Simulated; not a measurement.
# ScB2, PBE: a self-consistent calculation at fixed positions

Program: an electronic-structure code (development build), plane waves with its own PAW datasets. The cell is strained, with displaced atoms. It was generated, and needn't be a real material.

## Input

Lengths are in Å, energies in eV and positions fractional. Keys for the starting density, mixing and convergence are left out.

```yaml
crystal:
  lattice:
    - [1.616688, 2.73256, -0.011783]
    - [-1.57941, 2.711037, -0.000373]
    - [-0.012749, -0.007843, 3.536783]
  atoms:
    - { symbol: Sc, position: [0.99941, 0.995565, 0.995288] }
    - { symbol: B, position: [0.310582, 0.361348, 0.491387] }
    - { symbol: B, position: [0.669186, 0.69569, 0.501821] }
kpoints:
  mp_grid: { grid: [6, 7, 5], shift: [0.0, 0.0, 0.5] }
magnetization:
  spin_polarized: false
scf:
  occupations: { method: gaussian, width: 0.1127 }
  lower_state_search: "off"
hamiltonian:
  pseudopotentials: { kind: paw }
  xc: pbe
basis:
  ecutwfc: 420
```

## Result

- Free energy: -2450.0674 eV per cell, -816.6891 eV per atom (its zero depends on the PAW datasets)
- Energy extrapolated to zero smearing: -2450.0641 eV per cell
- Valence electrons: 17
- k-points at the start of the run: 106
- Spin: not polarised

Electrons near each atom are the smooth valence density's integral over a sphere (radii in Å: Sc 1.40, B 1.15). The spheres may overlap, only waves up to 11 Å⁻¹ are summed, and the values aren't ionic charges.

| Atom | Electrons |
|---|---|
| Sc 1 | 9.88 |
| B 2 | 3.13 |
| B 3 | 3.13 |

Long-wave Fourier components of the smooth valence density, as its integral over the cell times exp(-iG·r), in electrons:

| h k l | d, Å | Re | Im |
|---|---|---|---|
| 0 0 1 | 3.537 | 3.73 | 0.14 |
| 1 0 0 | 2.772 | 4.83 | -0.05 |
| 0 1 0 | 2.740 | 4.63 | 0.39 |
| 1 1 0 | 2.722 | 4.41 | 0.35 |
| 1 0 -1 | 2.191 | 5.24 | -0.09 |
| 1 0 1 | 2.173 | 5.08 | 0.20 |
| 0 1 1 | 2.170 | 5.17 | 0.15 |
| 0 1 -1 | 2.162 | 5.22 | -0.16 |
| 1 1 -1 | 2.162 | 5.26 | -0.10 |
| 1 1 1 | 2.152 | 5.29 | 0.19 |
| 0 0 2 | 1.768 | 3.86 | 0.22 |
| 1 -1 0 | 1.598 | 2.89 | -0.03 |
| 2 1 0 | 1.587 | 2.85 | 0.09 |
| 1 2 0 | 1.569 | 2.76 | 0.10 |

This state isn't known to be the ground state.
